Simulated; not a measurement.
# SnCoS4Cu2, BLYP: a self-consistent calculation at fixed positions

Program: an electronic-structure code (development build), plane waves with its own PAW datasets. The cell matches entry 1533607 of the Crystallography Open Database, at 1.021 times its volume per atom.

## Input

Lengths are in Å, energies in eV and positions fractional. Keys for the starting density, mixing and convergence are left out.

```yaml
crystal:
  lattice:
    - [0.0, 5.432846, 0.0]
    - [5.432846, 0.0, 0.0]
    - [2.716423, 2.716423, -5.431738]
  atoms:
    - { symbol: Sn, position: [0.5, 0.5, 0.0] }
    - { symbol: Co, position: [0.0, 0.0, 0.0] }
    - { symbol: S, position: [0.3753, 0.3753, 0.7336] }
    - { symbol: S, position: [0.6247, 0.1089, 0.2664] }
    - { symbol: S, position: [0.8911, 0.8911, 0.7336] }
    - { symbol: S, position: [0.1089, 0.6247, 0.2664] }
    - { symbol: Cu, position: [0.75, 0.25, 0.5] }
    - { symbol: Cu, position: [0.25, 0.75, 0.5] }
kpoints:
  mp_grid: { grid: [4, 4, 4], shift: [0.0, 0.0, 0.5] }
magnetization:
  spin_polarized: false
scf:
  occupations: { method: fermi_dirac, width: 0.012 }
  lower_state_search: "off"
hamiltonian:
  pseudopotentials: { kind: paw }
  xc: blyp
basis:
  ecutwfc: 420
```

## Result

- Free energy: -28071.7014 eV per cell, -3508.9627 eV per atom (its zero depends on the PAW datasets)
- Energy extrapolated to zero smearing: -28071.6971 eV per cell
- Valence electrons: 93
- k-points at the start of the run: 11
- Spin: not polarised

Electrons near each atom are the smooth valence density's integral over a sphere (radii in Å: Sn 1.40, Co 1.39, S 1.32, Cu 1.40). The spheres may overlap, only waves up to 11 Å⁻¹ are summed, and the values aren't ionic charges.

| Atom | Electrons |
|---|---|
| Sn 1 | 12.33 |
| Co 2 | 16.46 |
| S 3 | 5.43 |
| S 4 | 5.43 |
| S 5 | 5.43 |
| S 6 | 5.43 |
| Cu 7 | 18.75 |
| Cu 8 | 18.75 |

Long-wave Fourier components of the smooth valence density, as its integral over the cell times exp(-iG·r), in electrons:

| h k l | d, Å | Re | Im |
|---|---|---|---|
| 0 0 1 | 5.432 | -9.84 | 0.00 |
| 0 1 0 | 4.859 | 4.64 | 0.00 |
| 0 1 1 | 4.859 | 4.64 | 0.00 |
| 1 0 0 | 4.859 | 4.64 | 0.00 |
| 1 0 1 | 4.859 | 4.64 | 0.00 |
| 1 1 1 | 3.842 | -8.35 | 0.00 |
| 1 -1 0 | 3.842 | -8.35 | 0.00 |
| 1 1 0 | 3.136 | 51.0 | 11.3 |
| 1 1 2 | 3.136 | 51.0 | -11.3 |
| 1 -1 1 | 3.136 | 51.0 | 11.3 |
| 1 -1 -1 | 3.136 | 51.0 | -11.3 |
| 0 1 2 | 3.013 | 4.11 | 0.00 |
| 0 1 -1 | 3.013 | 4.11 | 0.00 |
| 1 0 2 | 3.013 | 4.11 | 0.00 |

This state isn't known to be the ground state.
